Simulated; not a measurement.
# SnMnCo2, r2SCAN: a self-consistent calculation at fixed positions

Program: an electronic-structure code (development build), plane waves with its own PAW datasets. The cell is strained, with displaced atoms. It was generated, and needn't be a real material.

## Input

Lengths are in Å, energies in eV and positions fractional. Keys for the starting density, mixing and convergence are left out.

```yaml
crystal:
  lattice:
    - [-0.005503, 3.040702, 3.032498]
    - [3.030155, 0.013917, 3.013079]
    - [3.057759, 3.048887, -0.013687]
  atoms:
    - { symbol: Sn, position: [0.503801, 0.506178, 0.501852] }
    - { symbol: Mn, position: [0.990498, 0.037937, 0.966621] }
    - { symbol: Co, position: [0.193499, 0.282368, 0.275771] }
    - { symbol: Co, position: [0.727415, 0.763285, 0.745812] }
kpoints:
  mp_grid: { grid: [5, 5, 5], shift: [0.5, 0.0, 0.0] }
magnetization:
  spin_polarized: false
scf:
  occupations: { method: fermi_dirac }
  lower_state_search: "off"
hamiltonian:
  pseudopotentials: { kind: paw }
  xc: r2scan
basis:
  ecutwfc: 500
```

## Result

- Free energy: -20202.8501 eV per cell, -5050.7125 eV per atom (its zero depends on the PAW datasets)
- Energy extrapolated to zero smearing: -20202.6446 eV per cell
- Valence electrons: 63
- k-points at the start of the run: 63
- Spin: not polarised

Electrons near each atom are the smooth valence density's integral over a sphere (radii in Å: Sn 1.40, Mn 1.40, Co 1.39). The spheres may overlap, only waves up to 11 Å⁻¹ are summed, and the values aren't ionic charges.

| Atom | Electrons |
|---|---|
| Sn 1 | 12.56 |
| Mn 2 | 14.50 |
| Co 3 | 16.76 |
| Co 4 | 16.73 |

Long-wave Fourier components of the smooth valence density, as the integral over the cell of the density times exp(-iG·r), in electrons:

| h k l | d, Å | Re | Im |
|---|---|---|---|
| 0 0 1 | 3.527 | -0.69 | 2.66 |
| 1 0 0 | 3.514 | 4.94 | 1.62 |
| 1 1 1 | 3.506 | 3.45 | 1.09 |
| 0 1 0 | 3.485 | 0.22 | -2.09 |
| 0 1 1 | 3.046 | -5.87 | 4.60 |
| 1 0 1 | 3.038 | -6.70 | -2.09 |
| 1 1 0 | 3.030 | -6.75 | -5.10 |
| 1 0 -1 | 2.160 | 32.7 | 4.96 |
| 1 1 2 | 2.159 | 33.7 | 0.81 |
| 2 1 1 | 2.147 | 33.1 | 5.88 |
| 1 -1 0 | 2.143 | 31.8 | 10.1 |
| 0 1 -1 | 2.143 | 33.1 | -5.14 |
| 1 2 1 | 2.136 | 33.4 | -4.41 |
| 0 1 2 | 1.845 | 6.30 | 0.32 |

This state isn't known to be the ground state. Spin polarisation was switched off, and a magnetic state may lie much lower.
